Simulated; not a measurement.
# RbC4O4, r2SCAN: a self-consistent calculation at fixed positions

Program: an electronic-structure code (development build), plane waves with its own PAW datasets. The system is an isolated atom, molecule or cluster in a periodic box.

## Input

Lengths are in Å, energies in eV and positions fractional. Keys for the starting density, mixing and convergence are left out.

```yaml
crystal:
  lattice:
    - [16.145331, 0.0, 0.0]
    - [0.0, 16.149667, 0.0]
    - [0.0, 0.0, 11.124838]
  atoms:
    - { symbol: Rb, position: [0.500841409, 0.497324164, 0.50444956], spin: 1.0 }
    - { symbol: C, position: [0.478769064, 0.655053005, 0.433632495] }
    - { symbol: O, position: [0.468177139, 0.723926031, 0.396251755] }
    - { symbol: C, position: [0.655381741, 0.53498703, 0.56626945] }
    - { symbol: O, position: [0.722530841, 0.551692409, 0.59177654] }
    - { symbol: C, position: [0.515565321, 0.346277969, 0.580296314] }
    - { symbol: O, position: [0.530952505, 0.276073969, 0.603748245] }
    - { symbol: C, position: [0.343245614, 0.469948025, 0.447433824] }
    - { symbol: O, position: [0.277469159, 0.451759494, 0.412920584] }
kpoints:
  mp_grid: { grid: [1, 1, 1], shift: [0.0, 0.0, 0.0] }
magnetization:
  spin_polarized: true
scf:
  occupations: { method: fermi_dirac, width: 0.0331 }
hamiltonian:
  pseudopotentials: { kind: paw }
  xc: r2scan
basis:
  ecutwfc: 500
```

## Result

- Free energy: -6550.5005 eV per cell, -727.8334 eV per atom (its zero depends on the PAW datasets)
- Energy extrapolated to zero smearing: -6550.5005 eV per cell
- Valence electrons: 49
- k-points at the start of the run: 1
- Spin: collinear
- Total spin moment of the cell: about 1.0 μB

Electrons near each atom are the smooth valence density's integral over a sphere (radii in Å: Rb 1.40, C 1.06, O 0.95). The spheres may overlap, only waves up to 11 Å⁻¹ are summed, and the values aren't ionic charges. The spin moments are the program's own, from other spheres that don't overlap.

| Atom | Electrons | Spin moment, μB |
|---|---|---|
| Rb 1 | 7.59 | 0.01 |
| C 2 | 4.43 | 0.04 |
| O 3 | 5.89 | 0.04 |
| C 4 | 4.68 | 0.02 |
| O 5 | 5.97 | 0.03 |
| C 6 | 4.50 | 0.03 |
| O 7 | 5.91 | 0.04 |
| C 8 | 4.60 | 0.03 |
| O 9 | 5.95 | 0.03 |

Long-wave Fourier components of the smooth valence density, as its integral over the cell times exp(-iG·r), in electrons:

| h k l | d, Å | Re | Im |
|---|---|---|---|
| 0 1 0 | 16.150 | -33.8 | 0.12 |
| 1 0 0 | 16.145 | -34.4 | -0.17 |
| 1 1 0 | 11.418 | 18.6 | 0.17 |
| 1 -1 0 | 11.418 | 22.3 | 0.09 |
| 0 0 1 | 11.125 | -41.6 | 0.99 |
| 0 1 1 | 9.162 | 36.8 | -0.97 |
| 0 1 -1 | 9.162 | 22.2 | 0.66 |
| 1 0 1 | 9.161 | 19.1 | -0.40 |
| 1 0 -1 | 9.161 | 39.5 | 1.08 |
| 0 2 0 | 8.075 | 10.2 | -0.13 |
| 2 0 0 | 8.073 | 12.0 | 0.22 |
| 1 1 1 | 7.968 | -17.0 | 0.12 |
| 1 1 -1 | 7.968 | -16.0 | -0.61 |
| 1 -1 1 | 7.968 | -2.68 | 0.47 |

This state isn't known to be the ground state.
